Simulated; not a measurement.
# Eu8H15Mn, a composed functional: a self-consistent calculation at fixed positions

Program: an electronic-structure code (development build), plane waves with its own PAW datasets. The cell is a crystal's, with a point defect. It was generated, and needn't be a real material.

## Input

Lengths are in Å, energies in eV and positions fractional. Keys for the starting density, mixing and convergence are left out.

```yaml
crystal:
  lattice:
    - [6.174929, 3.71961, -0.107236]
    - [-6.177631, 3.724051, 0.011128]
    - [-0.06826, -0.091095, 7.053078]
  atoms:
    - { symbol: Eu, position: [0.766582, 0.488868, 0.391935] }
    - { symbol: Eu, position: [0.256661, 9.6e-05, 0.383278] }
    - { symbol: Eu, position: [0.502292, 0.254611, 0.875957] }
    - { symbol: Eu, position: [0.988637, 0.747922, 0.882512] }
    - { symbol: Eu, position: [0.998884, 0.239735, 0.121917] }
    - { symbol: Eu, position: [0.503297, 0.745142, 0.110826] }
    - { symbol: Eu, position: [0.749331, 0.008938, 0.616716] }
    - { symbol: Eu, position: [0.246887, 0.515947, 0.618802] }
    - { symbol: H, position: [0.132506, 0.103281, 0.682227] }
    - { symbol: H, position: [0.646714, 0.615266, 0.686968] }
    - { symbol: H, position: [0.617911, 0.1438, 0.177736] }
    - { symbol: H, position: [0.121521, 0.646426, 0.167639] }
    - { symbol: H, position: [0.886221, 0.357335, 0.824591] }
    - { symbol: H, position: [0.386223, 0.864421, 0.823812] }
    - { symbol: H, position: [0.358247, 0.396828, 0.326556] }
    - { symbol: Mn, position: [0.870191, 0.883968, 0.323591] }
    - { symbol: H, position: [0.206679, 0.049453, 0.073877] }
    - { symbol: H, position: [0.687223, 0.549038, 0.076642] }
    - { symbol: H, position: [0.56347, 0.199687, 0.579009] }
    - { symbol: H, position: [0.062406, 0.701914, 0.56917] }
    - { symbol: H, position: [0.937313, 0.291808, 0.429586] }
    - { symbol: H, position: [0.451439, 0.795878, 0.428215] }
    - { symbol: H, position: [0.2992, 0.449589, 0.932872] }
    - { symbol: H, position: [0.798058, 0.933548, 0.931175] }
kpoints:
  mp_grid: { grid: [3, 3, 3], shift: [0.0, 0.0, 0.5] }
magnetization:
  spin_polarized: false
scf:
  occupations: { method: fermi_dirac, width: 0.014 }
  lower_state_search: "off"
hamiltonian:
  pseudopotentials: { kind: paw }
  xc: { exchange: { slater: 0.76, rpbe: 0.24 }, correlation: lda }
basis:
  ecutwfc: 420
```

## Result

- Free energy: -73126.8573 eV per cell, -3046.9524 eV per atom (its zero depends on the PAW datasets)
- Energy extrapolated to zero smearing: -73126.7326 eV per cell
- Valence electrons: 166
- k-points at the start of the run: 14
- Spin: not polarised

Electrons near each atom are the smooth valence density's integral over a sphere (radii in Å: Eu 1.40, H 0.66, Mn 1.40). The spheres may overlap, only waves up to 11 Å⁻¹ are summed, and the values aren't ionic charges.

| Atom | Electrons |
|---|---|
| Eu 1 | 14.83 |
| Eu 2 | 14.85 |
| Eu 3 | 14.74 |
| Eu 4 | 14.73 |
| Eu 5 | 14.80 |
| Eu 6 | 14.80 |
| Eu 7 | 14.86 |
| Eu 8 | 14.74 |
| H 9 | 0.59 |
| H 10 | 0.60 |
| H 11 | 0.60 |
| H 12 | 0.60 |
| H 13 | 0.60 |
| H 14 | 0.61 |
| H 15 | 0.60 |
| Mn 16 | 14.74 |
| H 17 | 0.65 |
| H 18 | 0.65 |
| H 19 | 0.67 |
| H 20 | 0.66 |
| H 21 | 0.67 |
| H 22 | 0.65 |
| H 23 | 0.66 |
| H 24 | 0.65 |

Long-wave Fourier components of the smooth valence density, as its integral over the cell times exp(-iG·r), in electrons:

| h k l | d, Å | Re | Im |
|---|---|---|---|
| 0 0 1 | 7.050 | -6.60 | -10.4 |
| 0 1 0 | 6.377 | 9.66 | 8.42 |
| 1 0 0 | 6.371 | 9.91 | 11.0 |
| 1 -1 0 | 6.175 | 9.67 | 1.21 |
| 1 0 -1 | 4.804 | -11.7 | 5.34 |
| 0 1 -1 | 4.758 | -9.88 | 7.11 |
| 0 1 1 | 4.701 | 2.05 | -11.5 |
| 1 -1 -1 | 4.690 | -0.86 | 11.3 |
| 1 0 1 | 4.653 | 1.86 | -12.2 |
| 1 -1 1 | 4.602 | 3.17 | -10.4 |
| 1 1 0 | 3.721 | 1.89 | 10.9 |
| 1 -2 0 | 3.604 | 12.0 | -6.65 |
| 2 -1 0 | 3.601 | 7.47 | 7.29 |
| 0 0 2 | 3.525 | 2.83 | 8.48 |

This state isn't known to be the ground state.
